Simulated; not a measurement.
# Cr2F11Ba2Rb, r2SCAN: a self-consistent calculation at fixed positions

Program: an electronic-structure code (development build), plane waves with its own PAW datasets. The cell is a known structure type with other elements put in, at an estimated volume. It was generated, and needn't be a real material.

## Input

Lengths are in Å, energies in eV and positions fractional. Keys for the starting density, mixing and convergence are left out.

```yaml
crystal:
  lattice:
    - [0.0, 6.086095, 0.0]
    - [6.086095, 0.0, 0.0]
    - [3.043047, 3.043047, -7.587492]
  atoms:
    - { symbol: Cr, position: [0.6258, 0.6258, 0.7484] }
    - { symbol: Cr, position: [0.3742, 0.3742, 0.2516] }
    - { symbol: F, position: [0.5865, 0.5865, 0.269] }
    - { symbol: F, position: [0.5865, 0.1445, 0.269] }
    - { symbol: F, position: [0.1445, 0.1445, 0.269] }
    - { symbol: F, position: [0.1445, 0.5865, 0.269] }
    - { symbol: F, position: [0.4135, 0.8555, 0.731] }
    - { symbol: F, position: [0.4135, 0.4135, 0.731] }
    - { symbol: F, position: [0.8555, 0.4135, 0.731] }
    - { symbol: F, position: [0.8555, 0.8555, 0.731] }
    - { symbol: F, position: [0.2485, 0.2485, 0.503] }
    - { symbol: F, position: [0.7515, 0.7515, 0.497] }
    - { symbol: F, position: [0.5, 0.5, 0.0] }
    - { symbol: Ba, position: [0.75, 0.25, 0.5] }
    - { symbol: Ba, position: [0.25, 0.75, 0.5] }
    - { symbol: Rb, position: [0.0, 0.0, 0.0] }
kpoints:
  mp_grid: { grid: [3, 3, 3], shift: [0.0, 0.0, 0.5] }
magnetization:
  spin_polarized: false
scf:
  occupations: { method: fermi_dirac }
  lower_state_search: "off"
hamiltonian:
  pseudopotentials: { kind: paw }
  xc: r2scan
basis:
  ecutwfc: 500
```

## Result

- Free energy: -30899.2034 eV per cell, -1931.2002 eV per atom (its zero depends on the PAW datasets)
- Energy extrapolated to zero smearing: -30898.9054 eV per cell
- Valence electrons: 134
- k-points at the start of the run: 6
- Spin: not polarised

Electrons near each atom are the smooth valence density's integral over a sphere (radii in Å: Cr 1.40, F 0.96, Ba 1.40, Rb 1.40). The spheres may overlap, only waves up to 11 Å⁻¹ are summed, and the values aren't ionic charges.

| Atom | Electrons |
|---|---|
| Cr 1 | 14.41 |
| Cr 2 | 14.41 |
| F 3 | 6.75 |
| F 4 | 6.75 |
| F 5 | 6.75 |
| F 6 | 6.75 |
| F 7 | 6.75 |
| F 8 | 6.75 |
| F 9 | 6.75 |
| F 10 | 6.75 |
| F 11 | 6.74 |
| F 12 | 6.74 |
| F 13 | 6.76 |
| Ba 14 | 7.30 |
| Ba 15 | 7.30 |
| Rb 16 | 7.43 |

Long-wave Fourier components of the smooth valence density, as its integral over the cell times exp(-iG·r), in electrons:

| h k l | d, Å | Re | Im |
|---|---|---|---|
| 0 0 1 | 7.588 | -22.1 | 0.00 |
| 0 1 1 | 5.649 | -22.9 | 0.00 |
| 1 0 1 | 5.649 | -22.9 | 0.00 |
| 0 1 0 | 5.649 | -22.9 | 0.00 |
| 1 0 0 | 5.649 | -22.9 | 0.00 |
| 1 1 1 | 4.303 | 37.4 | 0.00 |
| 1 -1 0 | 4.303 | 37.4 | 0.00 |
| 0 1 2 | 3.890 | 21.5 | 0.00 |
| 1 0 2 | 3.890 | 21.5 | 0.00 |
| 0 1 -1 | 3.890 | 21.5 | 0.00 |
| 1 0 -1 | 3.890 | 21.5 | 0.00 |
| 0 0 2 | 3.794 | -35.0 | 0.00 |
| 1 1 2 | 3.743 | 8.34 | 0.00 |
| 1 -1 1 | 3.743 | 8.34 | 0.00 |

This state isn't known to be the ground state.
